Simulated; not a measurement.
# DyCr, PBE: a self-consistent calculation at fixed positions

Program: an electronic-structure code (development build), plane waves with its own PAW datasets. The cell is a known structure type with other elements put in, then strained and with its atoms displaced. It was generated, and needn't be a real material.

## Input

Lengths are in Å, energies in eV and positions fractional. Keys for the starting density, mixing and convergence are left out.

```yaml
crystal:
  lattice:
    - [0.062605, 2.581192, 2.550711]
    - [2.646099, -0.007678, 2.620994]
    - [2.674191, 2.679567, -0.03577]
  atoms:
    - { symbol: Dy, position: [0.004394, 0.004568, 0.013822] }
    - { symbol: Cr, position: [0.503944, 0.500116, 0.490396] }
kpoints:
  mp_grid: { grid: [6, 6, 6], shift: [0.5, 0.5, 0.0] }
magnetization:
  spin_polarized: false
scf:
  occupations: { method: fermi_dirac }
  lower_state_search: "off"
hamiltonian:
  pseudopotentials: { kind: paw }
  xc: pbe
basis:
  ecutwfc: 420
```

## Result

- Free energy: -13977.2379 eV per cell, -6988.6190 eV per atom (its zero depends on the PAW datasets)
- Energy extrapolated to zero smearing: -13976.9800 eV per cell
- Valence electrons: 34
- k-points at the start of the run: 108
- Spin: not polarised

Electrons near each atom are the smooth valence density's integral over a sphere (radii in Å: Dy 1.40, Cr 1.40). The spheres may overlap, only waves up to 11 Å⁻¹ are summed, and the values aren't ionic charges.

| Atom | Electrons |
|---|---|
| Dy 1 | 18.42 |
| Cr 2 | 13.58 |

Long-wave Fourier components of the smooth valence density, as its integral over the cell times exp(-iG·r), in electrons:

| h k l | d, Å | Re | Im |
|---|---|---|---|
| 0 0 1 | 3.089 | 3.32 | -1.70 |
| 0 1 0 | 3.046 | 3.30 | -0.36 |
| 1 1 1 | 3.034 | 3.17 | -2.16 |
| 1 0 0 | 2.939 | 3.20 | -0.11 |
| 1 0 1 | 2.631 | 19.9 | -1.00 |
| 0 1 1 | 2.627 | 19.8 | -0.81 |
| 1 1 0 | 2.602 | 19.7 | -0.85 |
| 1 1 2 | 1.893 | 14.0 | -1.23 |
| 0 1 -1 | 1.889 | 14.2 | 0.09 |
| 1 2 1 | 1.862 | 13.8 | -1.13 |
| 1 0 -1 | 1.836 | 13.6 | -0.06 |
| 1 -1 0 | 1.828 | 13.6 | -0.14 |
| 2 1 1 | 1.813 | 13.4 | -1.22 |
| 1 0 2 | 1.617 | 1.08 | -1.75 |

This state isn't known to be the ground state.
